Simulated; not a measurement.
# ScCo3B2P2Sr2Ag2, PBE: a self-consistent calculation at fixed positions

Program: an electronic-structure code (development build), plane waves with its own PAW datasets. The cell is a stack of two films. It was generated, and needn't be a real material.

## Input

Lengths are in Å, energies in eV and positions fractional. Keys for the starting density, mixing and convergence are left out.

```yaml
crystal:
  lattice:
    - [4.616444, 0.029058, -0.035593]
    - [-2.283057, 3.972759, -0.013748]
    - [-0.085389, -0.087383, 11.113325]
  atoms:
    - { symbol: Sc, position: [0.677222, 0.888807, 0.075696] }
    - { symbol: Co, position: [0.162475, 0.890026, 0.219577] }
    - { symbol: Co, position: [0.174892, 0.411989, 0.225912] }
    - { symbol: Co, position: [0.682953, 0.401108, 0.221628] }
    - { symbol: B, position: [0.99467, 0.549825, 0.069549] }
    - { symbol: B, position: [0.344576, 0.223181, 0.073979] }
    - { symbol: P, position: [0.022071, 0.732162, 0.886961] }
    - { symbol: P, position: [0.382156, 0.410982, 0.550851] }
    - { symbol: Sr, position: [0.683371, 0.055436, 0.718998] }
    - { symbol: Sr, position: [0.700486, 0.080452, 0.392161] }
    - { symbol: Ag, position: [0.043214, 0.724272, 0.553552] }
    - { symbol: Ag, position: [0.368408, 0.39524, 0.888371] }
kpoints:
  mp_grid: { grid: [5, 5, 2], shift: [0.5, 0.5, 0.0] }
magnetization:
  spin_polarized: false
scf:
  occupations: { method: fermi_dirac }
  lower_state_search: "off"
hamiltonian:
  pseudopotentials: { kind: paw }
  xc: pbe
basis:
  ecutwfc: 420
```

## Result

- Free energy: -41607.1692 eV per cell, -3467.2641 eV per atom (its zero depends on the PAW datasets)
- Energy extrapolated to zero smearing: -41607.0220 eV per cell
- Valence electrons: 136
- k-points at the start of the run: 26
- Spin: not polarised

Electrons near each atom are the smooth valence density's integral over a sphere (radii in Å: Sc 1.40, Co 1.39, B 1.15, P 1.39, Sr 1.40, Ag 1.40). The spheres may overlap, only waves up to 11 Å⁻¹ are summed, and the values aren't ionic charges.

| Atom | Electrons |
|---|---|
| Sc 1 | 9.61 |
| Co 2 | 17.22 |
| Co 3 | 17.15 |
| Co 4 | 17.32 |
| B 5 | 2.68 |
| B 6 | 2.71 |
| P 7 | 4.48 |
| P 8 | 4.42 |
| Sr 9 | 8.07 |
| Sr 10 | 8.27 |
| Ag 11 | 18.12 |
| Ag 12 | 18.23 |

Long-wave Fourier components of the smooth valence density, as its integral over the cell times exp(-iG·r), in electrons:

| h k l | d, Å | Re | Im |
|---|---|---|---|
| 0 0 1 | 11.111 | 9.70 | -30.6 |
| 0 0 2 | 5.556 | -21.5 | -14.9 |
| 1 0 0 | 4.016 | 5.97 | -12.2 |
| 0 1 0 | 3.987 | -14.1 | -1.25 |
| 1 -1 0 | 3.973 | -0.32 | -12.9 |
| 1 0 -1 | 3.803 | -14.2 | 2.85 |
| 0 1 -1 | 3.771 | -2.66 | -15.3 |
| 1 0 1 | 3.752 | -17.4 | -14.0 |
| 1 -1 -1 | 3.748 | 26.3 | 0.54 |
| 1 -1 1 | 3.735 | 10.2 | 18.9 |
| 0 1 1 | 3.734 | -12.5 | -8.69 |
| 0 0 3 | 3.704 | -31.0 | 44.0 |
| 1 0 -2 | 3.288 | -3.50 | 19.4 |
| 0 1 -2 | 3.263 | -11.3 | 23.0 |

This state isn't known to be the ground state.
